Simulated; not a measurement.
# Be4Pt2, r2SCAN: a self-consistent calculation at fixed positions

Program: an electronic-structure code (development build), plane waves with its own PAW datasets. The cell is a known structure type with other elements put in, at an estimated volume. It was generated, and needn't be a real material.

## Input

Lengths are in Å, energies in eV and positions fractional. Keys for the starting density, mixing and convergence are left out.

```yaml
crystal:
  lattice:
    - [4.598417, 0.0, 0.0]
    - [0.0, 4.598417, 0.0]
    - [0.0, 0.0, 3.252166]
  atoms:
    - { symbol: Be, position: [0.313, 0.313, 0.0] }
    - { symbol: Be, position: [0.187, 0.813, 0.5] }
    - { symbol: Be, position: [0.687, 0.687, 0.0] }
    - { symbol: Be, position: [0.813, 0.187, 0.5] }
    - { symbol: Pt, position: [0.0, 0.0, 0.0] }
    - { symbol: Pt, position: [0.5, 0.5, 0.5] }
kpoints:
  mp_grid: { grid: [4, 4, 6], shift: [0.5, 0.5, 0.0] }
magnetization:
  spin_polarized: false
scf:
  occupations: { method: gaussian, width: 0.168 }
  lower_state_search: "off"
hamiltonian:
  pseudopotentials: { kind: paw }
  xc: r2scan
basis:
  ecutwfc: 500
```

## Result

- Free energy: -25443.4911 eV per cell, -4240.5819 eV per atom (its zero depends on the PAW datasets)
- Energy extrapolated to zero smearing: -25443.4762 eV per cell
- Valence electrons: 44
- k-points at the start of the run: 12
- Spin: not polarised

Electrons near each atom are the smooth valence density's integral over a sphere (radii in Å: Be 1.31, Pt 1.40). The spheres may overlap, only waves up to 11 Å⁻¹ are summed, and the values aren't ionic charges.

| Atom | Electrons |
|---|---|
| Be 1 | 3.19 |
| Be 2 | 3.19 |
| Be 3 | 3.19 |
| Be 4 | 3.19 |
| Pt 5 | 17.85 |
| Pt 6 | 17.85 |

Long-wave Fourier components of the smooth valence density, as its integral over the cell times exp(-iG·r), in electrons:

| h k l | d, Å | Re | Im |
|---|---|---|---|
| 1 1 0 | 3.252 | 23.9 | 0.00 |
| 1 -1 0 | 3.252 | 23.9 | 0.00 |
| 0 1 1 | 2.655 | 18.6 | 0.00 |
| 0 1 -1 | 2.655 | 18.6 | 0.00 |
| 1 0 1 | 2.655 | 18.6 | 0.00 |
| 1 0 -1 | 2.655 | 18.6 | 0.00 |
| 1 1 1 | 2.299 | -0.56 | 0.00 |
| 1 1 -1 | 2.299 | -0.56 | 0.00 |
| 1 -1 1 | 2.299 | 0.56 | 0.00 |
| 1 -1 -1 | 2.299 | 0.56 | 0.00 |
| 0 2 0 | 2.299 | 15.4 | 0.00 |
| 2 0 0 | 2.299 | 15.4 | 0.00 |
| 1 2 0 | 2.057 | 0.15 | 0.00 |
| 1 -2 0 | 2.057 | -0.15 | 0.00 |

This state isn't known to be the ground state.
